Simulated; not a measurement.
# RbO2Yb, PBE: a self-consistent calculation at fixed positions

Program: an electronic-structure code (development build), plane waves with its own PAW datasets. The cell is strained, with displaced atoms. It was generated, and needn't be a real material.

## Input

Lengths are in Å, energies in eV and positions fractional. Keys for the starting density, mixing and convergence are left out.

```yaml
crystal:
  lattice:
    - [1.714361, 2.972704, -0.012754]
    - [-1.719064, 2.975419, -0.008468]
    - [-0.006493, -2.005752, 6.483956]
  atoms:
    - { symbol: Rb, position: [0.02276, 0.997769, 0.002843] }
    - { symbol: O, position: [0.263828, 0.187137, 0.66547] }
    - { symbol: O, position: [0.79845, 0.750088, 0.326298] }
    - { symbol: Yb, position: [0.503202, 0.484876, 0.498352] }
kpoints:
  mp_grid: { grid: [6, 6, 3], shift: [0.5, 0.0, 0.0] }
magnetization:
  spin_polarized: false
scf:
  occupations: { method: fermi_dirac }
  lower_state_search: "off"
hamiltonian:
  pseudopotentials: { kind: paw }
  xc: pbe
basis:
  ecutwfc: 420
```

## Result

- Free energy: -18201.4448 eV per cell, -4550.3612 eV per atom (its zero depends on the PAW datasets)
- Energy extrapolated to zero smearing: -18201.3280 eV per cell
- Valence electrons: 45
- k-points at the start of the run: 54
- Spin: not polarised

Electrons near each atom are the smooth valence density's integral over a sphere (radii in Å: Rb 1.40, O 0.95, Yb 1.40). The spheres may overlap, only waves up to 11 Å⁻¹ are summed, and the values aren't ionic charges.

| Atom | Electrons |
|---|---|
| Rb 1 | 7.53 |
| O 2 | 5.67 |
| O 3 | 5.67 |
| Yb 4 | 22.23 |

Long-wave Fourier components of the smooth valence density, as its integral over the cell times exp(-iG·r), in electrons:

| h k l | d, Å | Re | Im |
|---|---|---|---|
| 0 0 1 | 6.477 | -19.9 | -0.50 |
| 0 0 2 | 3.238 | 16.5 | -0.07 |
| 1 1 -1 | 2.943 | -10.3 | -1.54 |
| 0 1 0 | 2.941 | -10.2 | -1.13 |
| 1 0 0 | 2.935 | -11.1 | -0.44 |
| 0 1 -1 | 2.846 | 11.4 | 0.03 |
| 1 0 -1 | 2.846 | 11.7 | 0.82 |
| 1 1 0 | 2.838 | 11.2 | 0.67 |
| 1 1 -2 | 2.545 | 24.1 | 0.17 |
| 0 1 1 | 2.536 | 23.8 | 2.90 |
| 1 0 1 | 2.528 | 24.3 | -1.78 |
| 1 0 -2 | 2.367 | -5.42 | -1.17 |
| 0 1 -2 | 2.364 | -5.69 | -0.11 |
| 1 1 1 | 2.354 | -5.66 | -1.43 |

This state isn't known to be the ground state.
